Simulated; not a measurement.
# Si4Tb2, r2SCAN: a self-consistent calculation at fixed positions

Program: an electronic-structure code (development build), plane waves with its own PAW datasets. The cell matches entry 4344492 of the Crystallography Open Database, at 1.016 times its volume per atom.

## Input

Lengths are in Å, energies in eV and positions fractional. Keys for the starting density, mixing and convergence are left out.

```yaml
crystal:
  lattice:
    - [1.93039976, 3.34355293, 0.0]
    - [-1.93039976, 3.34355293, 4.16242448]
    - [3.86079952, 0.0, 4.16242448]
  atoms:
    - { symbol: Si, position: [0.25, 0.4167, 0.0833] }
    - { symbol: Si, position: [0.75, 0.9167, 0.5833] }
    - { symbol: Si, position: [0.24995, 0.08335, 0.41665] }
    - { symbol: Si, position: [0.74995, 0.58335, 0.91665] }
    - { symbol: Tb, position: [0.0, 0.0, 0.0], spin: 6.0 }
    - { symbol: Tb, position: [0.5, 0.5, 0.5], spin: -6.0 }
kpoints:
  mp_grid: { grid: [5, 4, 4], shift: [0.5, 0.5, 0.5] }
magnetization:
  spin_polarized: true
scf:
  occupations: { method: fermi_dirac }
hamiltonian:
  pseudopotentials: { kind: paw }
  xc: r2scan
basis:
  ecutwfc: 500
```

## Result

- Free energy: -22473.2289 eV per cell, -3745.5382 eV per atom (its zero depends on the PAW datasets)
- Energy extrapolated to zero smearing: -22473.1650 eV per cell
- Valence electrons: 54
- k-points at the start of the run: 40
- Spin: collinear
- Total spin moment of the cell: about 0.0 μB

Electrons near each atom are the smooth valence density's integral over a sphere (radii in Å: Si 1.40, Tb 1.40). The spheres may overlap, only waves up to 11 Å⁻¹ are summed, and the values aren't ionic charges. The spin moments are the program's own, from other spheres that don't overlap.

| Atom | Electrons | Spin moment, μB |
|---|---|---|
| Si 1 | 3.93 | 0.00 |
| Si 2 | 3.93 | 0.00 |
| Si 3 | 3.93 | 0.00 |
| Si 4 | 3.93 | 0.00 |
| Tb 5 | 16.84 | 5.97 |
| Tb 6 | 16.84 | -5.97 |

Long-wave Fourier components of the smooth valence density, as its integral over the cell times exp(-iG·r), in electrons:

| h k l | d, Å | Re | Im |
|---|---|---|---|
| 0 1 1 | 4.162 | 20.0 | 0.00 |
| 1 1 0 | 3.344 | 22.0 | 0.00 |
| 0 1 -1 | 3.344 | 22.0 | 0.00 |
| 1 0 1 | 3.344 | 22.0 | 0.00 |
| 1 0 -1 | 2.607 | 21.7 | 0.00 |
| 1 2 1 | 2.607 | 21.7 | 0.00 |
| 0 0 2 | 2.607 | 21.7 | 0.00 |
| 1 1 2 | 2.607 | 21.7 | 0.00 |
| 0 2 0 | 2.607 | 21.7 | 0.00 |
| 1 -1 0 | 2.607 | 21.7 | 0.00 |
| 0 2 2 | 2.081 | 16.2 | 0.00 |
| 1 2 -1 | 1.930 | 14.3 | 0.00 |
| 2 1 1 | 1.930 | 14.3 | 0.00 |
| 1 -1 2 | 1.930 | 14.3 | 0.00 |

This state isn't known to be the ground state. An open f shell has many self-consistent states, and a run often ends in a higher one.
